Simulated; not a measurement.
# Sc6Os2C8, PBE: a self-consistent calculation at fixed positions

Program: an electronic-structure code (development build), plane waves with its own PAW datasets. The cell matches entry 4302611 of the Crystallography Open Database, at 0.974 times its volume per atom.

## Input

Lengths are in Å, energies in eV and positions fractional. Keys for the starting density, mixing and convergence are left out.

```yaml
crystal:
  lattice:
    - [0.0, 0.0, 12.24926133]
    - [3.29809156, 0.0, 0.0]
    - [0.0, 4.44034484, 0.0]
  atoms:
    - { symbol: Sc, position: [0.0, 0.0, 0.5] }
    - { symbol: Sc, position: [0.5, 0.5, 0.0] }
    - { symbol: Sc, position: [0.19096, 0.0, 0.0] }
    - { symbol: Sc, position: [0.69096, 0.5, 0.5] }
    - { symbol: Sc, position: [0.30904, 0.5, 0.5] }
    - { symbol: Sc, position: [0.80904, 0.0, 0.0] }
    - { symbol: Os, position: [0.0, 0.5, 0.0] }
    - { symbol: Os, position: [0.5, 0.0, 0.5] }
    - { symbol: C, position: [0.37139, 0.0, 0.1614] }
    - { symbol: C, position: [0.87139, 0.5, 0.6614] }
    - { symbol: C, position: [0.37139, 0.0, 0.8386] }
    - { symbol: C, position: [0.87139, 0.5, 0.3386] }
    - { symbol: C, position: [0.12861, 0.5, 0.3386] }
    - { symbol: C, position: [0.62861, 0.0, 0.8386] }
    - { symbol: C, position: [0.12861, 0.5, 0.6614] }
    - { symbol: C, position: [0.62861, 0.0, 0.1614] }
kpoints:
  mp_grid: { grid: [2, 6, 4], shift: [0.5, 0.5, 0.5] }
magnetization:
  spin_polarized: false
scf:
  occupations: { method: fermi_dirac }
hamiltonian:
  pseudopotentials: { kind: paw }
  xc: pbe
basis:
  ecutwfc: 420
```

## Result

- Free energy: -37598.4655 eV per cell, -2349.9041 eV per atom (its zero depends on the PAW datasets)
- Energy extrapolated to zero smearing: -37598.3704 eV per cell
- Valence electrons: 130
- k-points at the start of the run: 6
- Spin: not polarised

Electrons near each atom are the smooth valence density's integral over a sphere (radii in Å: Sc 1.40, Os 1.40, C 1.06). The spheres may overlap, only waves up to 11 Å⁻¹ are summed, and the values aren't ionic charges.

| Atom | Electrons |
|---|---|
| Sc 1 | 10.12 |
| Sc 2 | 10.12 |
| Sc 3 | 9.97 |
| Sc 4 | 9.97 |
| Sc 5 | 9.97 |
| Sc 6 | 9.97 |
| Os 7 | 15.21 |
| Os 8 | 15.21 |
| C 9 | 4.19 |
| C 10 | 4.19 |
| C 11 | 4.19 |
| C 12 | 4.19 |
| C 13 | 4.19 |
| C 14 | 4.19 |
| C 15 | 4.19 |
| C 16 | 4.19 |

Long-wave Fourier components of the smooth valence density, as its integral over the cell times exp(-iG·r), in electrons:

| h k l | d, Å | Re | Im |
|---|---|---|---|
| 2 0 0 | 6.125 | 17.4 | 0.00 |
| 1 0 1 | 4.175 | 10.4 | 0.00 |
| 1 0 -1 | 4.175 | 10.4 | 0.00 |
| 1 1 0 | 3.185 | -9.98 | 0.00 |
| 1 -1 0 | 3.185 | -9.98 | 0.00 |
| 4 0 0 | 3.062 | 14.7 | 0.00 |
| 3 0 1 | 3.006 | -10.0 | 0.00 |
| 3 0 -1 | 3.006 | -10.0 | 0.00 |
| 0 1 1 | 2.648 | 4.41 | 0.00 |
| 0 1 -1 | 2.648 | 4.41 | 0.00 |
| 3 1 0 | 2.566 | -11.7 | 0.00 |
| 3 -1 0 | 2.566 | -11.7 | 0.00 |
| 2 1 1 | 2.430 | -40.1 | 0.00 |
| 2 1 -1 | 2.430 | -40.1 | 0.00 |

This state isn't known to be the ground state.
